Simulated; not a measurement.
# AuLa2In8, PBE: a self-consistent calculation at fixed positions

Program: an electronic-structure code (development build), plane waves with its own PAW datasets. The cell is a known structure type with other elements put in, at an estimated volume. It was generated, and needn't be a real material.

## Input

Lengths are in Å, energies in eV and positions fractional. Keys for the starting density, mixing and convergence are left out.

```yaml
crystal:
  lattice:
    - [4.691345, 0.0, 0.0]
    - [0.0, 4.691345, 0.0]
    - [0.0, 0.0, 12.273659]
  atoms:
    - { symbol: Au, position: [0.0, 0.0, 0.5] }
    - { symbol: La, position: [0.0, 0.0, 0.80526] }
    - { symbol: La, position: [0.0, 0.0, 0.19474] }
    - { symbol: In, position: [0.5, 0.0, 0.0] }
    - { symbol: In, position: [0.0, 0.5, 0.0] }
    - { symbol: In, position: [0.0, 0.5, 0.61836] }
    - { symbol: In, position: [0.5, 0.0, 0.61836] }
    - { symbol: In, position: [0.0, 0.5, 0.38164] }
    - { symbol: In, position: [0.5, 0.0, 0.38164] }
    - { symbol: In, position: [0.5, 0.5, 0.80366] }
    - { symbol: In, position: [0.5, 0.5, 0.19634] }
kpoints:
  mp_grid: { grid: [4, 4, 2], shift: [0.0, 0.0, 0.0] }
magnetization:
  spin_polarized: false
scf:
  occupations: { method: cold, width: 0.0625 }
  lower_state_search: "off"
hamiltonian:
  pseudopotentials: { kind: paw }
  xc: pbe
basis:
  ecutwfc: 420
```

## Result

- Free energy: -70436.1582 eV per cell, -6403.2871 eV per atom (its zero depends on the PAW datasets)
- Energy extrapolated to zero smearing: -70436.1563 eV per cell
- Valence electrons: 145
- k-points at the start of the run: 12
- Spin: not polarised

Electrons near each atom are the smooth valence density's integral over a sphere (radii in Å: Au 1.40, La 1.40, In 1.40). The spheres may overlap, only waves up to 11 Å⁻¹ are summed, and the values aren't ionic charges.

| Atom | Electrons |
|---|---|
| Au 1 | 18.07 |
| La 2 | 8.30 |
| La 3 | 8.30 |
| In 4 | 11.46 |
| In 5 | 11.46 |
| In 6 | 11.56 |
| In 7 | 11.56 |
| In 8 | 11.56 |
| In 9 | 11.56 |
| In 10 | 11.48 |
| In 11 | 11.48 |

Long-wave Fourier components of the smooth valence density, as its integral over the cell times exp(-iG·r), in electrons:

| h k l | d, Å | Re | Im |
|---|---|---|---|
| 0 0 1 | 12.274 | -14.9 | 0.00 |
| 0 0 2 | 6.137 | 12.4 | 0.00 |
| 0 1 0 | 4.691 | 9.12 | 0.00 |
| 1 0 0 | 4.691 | 9.12 | 0.00 |
| 0 1 1 | 4.382 | -17.0 | 0.00 |
| 0 1 -1 | 4.382 | -17.0 | 0.00 |
| 1 0 1 | 4.382 | -17.0 | 0.00 |
| 1 0 -1 | 4.382 | -17.0 | 0.00 |
| 0 0 3 | 4.091 | 1.02 | 0.00 |
| 0 1 2 | 3.727 | 19.3 | 0.00 |
| 0 1 -2 | 3.727 | 19.3 | 0.00 |
| 1 0 2 | 3.727 | 19.3 | 0.00 |
| 1 0 -2 | 3.727 | 19.3 | 0.00 |
| 1 1 0 | 3.317 | -10.9 | 0.00 |

This state isn't known to be the ground state.
